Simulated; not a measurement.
# Ir4Sb8, a composed functional: a self-consistent calculation at fixed positions

Program: an electronic-structure code (development build), plane waves with its own PAW datasets. The cell is a known structure type with other elements put in, at an estimated volume. It was generated, and needn't be a real material.

## Input

Lengths are in Å, energies in eV and positions fractional. Keys for the starting density, mixing and convergence are left out.

```yaml
crystal:
  lattice:
    - [6.563387, 0.0, 0.0]
    - [0.0, 6.581598, 0.0]
    - [-2.629593, 0.0, 6.136202]
  atoms:
    - { symbol: Ir, position: [0.282, 0.0, 0.293] }
    - { symbol: Ir, position: [0.718, 0.5, 0.207] }
    - { symbol: Ir, position: [0.718, 0.0, 0.707] }
    - { symbol: Ir, position: [0.282, 0.5, 0.793] }
    - { symbol: Sb, position: [0.338, 0.366, 0.182] }
    - { symbol: Sb, position: [0.662, 0.866, 0.318] }
    - { symbol: Sb, position: [0.662, 0.634, 0.818] }
    - { symbol: Sb, position: [0.338, 0.134, 0.682] }
    - { symbol: Sb, position: [0.151, 0.625, 0.37] }
    - { symbol: Sb, position: [0.849, 0.125, 0.13] }
    - { symbol: Sb, position: [0.849, 0.375, 0.63] }
    - { symbol: Sb, position: [0.151, 0.875, 0.87] }
kpoints:
  mp_grid: { grid: [3, 3, 3], shift: [0.5, 0.0, 0.0] }
magnetization:
  spin_polarized: false
scf:
  occupations: { method: fermi_dirac }
  lower_state_search: "off"
hamiltonian:
  pseudopotentials: { kind: paw }
  xc: { exchange: pbe, correlation: lyp }
basis:
  ecutwfc: 420
```

## Result

- Free energy: -99531.6129 eV per cell, -8294.3011 eV per atom (its zero depends on the PAW datasets)
- Energy extrapolated to zero smearing: -99531.6065 eV per cell
- Valence electrons: 188
- k-points at the start of the run: 10
- Spin: not polarised

Electrons near each atom are the smooth valence density's integral over a sphere (radii in Å: Ir 1.40, Sb 1.40). The spheres may overlap, only waves up to 11 Å⁻¹ are summed, and the values aren't ionic charges.

| Atom | Electrons |
|---|---|
| Ir 1 | 16.15 |
| Ir 2 | 16.15 |
| Ir 3 | 16.15 |
| Ir 4 | 16.15 |
| Sb 5 | 13.38 |
| Sb 6 | 13.38 |
| Sb 7 | 13.38 |
| Sb 8 | 13.38 |
| Sb 9 | 13.25 |
| Sb 10 | 13.25 |
| Sb 11 | 13.25 |
| Sb 12 | 13.25 |

Long-wave Fourier components of the smooth valence density, as its integral over the cell times exp(-iG·r), in electrons:

| h k l | d, Å | Re | Im |
|---|---|---|---|
| 1 0 0 | 6.033 | -8.87 | 0.00 |
| 0 1 1 | 4.488 | -4.60 | 0.00 |
| 0 1 -1 | 4.488 | -4.60 | 0.00 |
| 1 1 0 | 4.447 | -2.70 | 0.00 |
| 1 -1 0 | 4.447 | 2.70 | 0.00 |
| 1 1 -1 | 4.232 | 28.8 | 0.00 |
| 1 -1 -1 | 4.232 | 28.8 | 0.00 |
| 1 0 -2 | 3.312 | -9.18 | 0.00 |
| 0 2 0 | 3.291 | 39.2 | 0.00 |
| 1 1 1 | 3.188 | 13.1 | 0.00 |
| 1 -1 1 | 3.188 | 13.1 | 0.00 |
| 0 0 2 | 3.068 | -61.3 | 0.00 |
| 2 0 0 | 3.016 | -64.7 | 0.00 |
| 1 1 -2 | 2.959 | 17.5 | 0.00 |

This state isn't known to be the ground state.
